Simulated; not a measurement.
# Br2N2O2, PBE: a self-consistent calculation at fixed positions

Program: an electronic-structure code (development build), plane waves with its own PAW datasets. The cell is a slab in vacuum. It was generated, and needn't be a real material.

## Input

Lengths are in Å, energies in eV and positions fractional. Keys for the starting density, mixing and convergence are left out.

```yaml
crystal:
  lattice:
    - [7.993739, 0.0, 0.0]
    - [-0.00206, -3.327416, 0.0]
    - [0.0, 0.0, 14.033528]
  atoms:
    - { symbol: Br, position: [0.342226, 0.239267, 0.059786] }
    - { symbol: Br, position: [0.669108, 0.725047, 0.202458] }
    - { symbol: "N", position: [0.957306, 0.24054, 0.066236] }
    - { symbol: "N", position: [0.046559, 0.73051, 0.202988] }
    - { symbol: O, position: [0.112638, 0.741699, 0.064088] }
    - { symbol: O, position: [0.903293, 0.230686, 0.210908] }
kpoints:
  mp_grid: { grid: [3, 5, 1], shift: [0.0, 0.0, 0.0] }
magnetization:
  spin_polarized: false
scf:
  occupations: { method: fermi_dirac }
  lower_state_search: "off"
hamiltonian:
  pseudopotentials: { kind: paw }
  xc: pbe
basis:
  ecutwfc: 420
```

## Result

- Free energy: -7450.7552 eV per cell, -1241.7925 eV per atom (its zero depends on the PAW datasets)
- Energy extrapolated to zero smearing: -7450.6713 eV per cell
- Valence electrons: 36
- k-points at the start of the run: 8
- Spin: not polarised

Electrons near each atom are the smooth valence density's integral over a sphere (radii in Å: Br 1.40, N 1.02, O 0.95). The spheres may overlap, only waves up to 11 Å⁻¹ are summed, and the values aren't ionic charges.

| Atom | Electrons |
|---|---|
| Br 1 | 5.77 |
| Br 2 | 5.76 |
| N 3 | 4.03 |
| N 4 | 4.06 |
| O 5 | 5.16 |
| O 6 | 5.17 |

Long-wave Fourier components of the smooth valence density, as the integral over the cell of the density times exp(-iG·r), in electrons:

| h k l | d, Å | Re | Im |
|---|---|---|---|
| 0 0 1 | 14.034 | 20.9 | -23.5 |
| 1 0 0 | 7.994 | 11.5 | -0.33 |
| 0 0 2 | 7.017 | -2.34 | -19.9 |
| 1 0 1 | 6.946 | 10.4 | -13.0 |
| 1 0 -1 | 6.946 | 2.44 | 3.21 |
| 1 0 2 | 5.273 | -2.96 | -17.1 |
| 1 0 -2 | 5.273 | -0.34 | -3.23 |
| 0 0 3 | 4.678 | -5.13 | -3.59 |
| 1 0 3 | 4.037 | -11.2 | -7.04 |
| 1 0 -3 | 4.037 | 6.34 | -5.26 |
| 2 0 0 | 3.997 | 4.88 | -0.12 |
| 2 0 1 | 3.844 | 2.15 | -3.22 |
| 2 0 -1 | 3.844 | 3.30 | 3.76 |
| 0 0 4 | 3.508 | 4.91 | -1.27 |

This state isn't known to be the ground state.
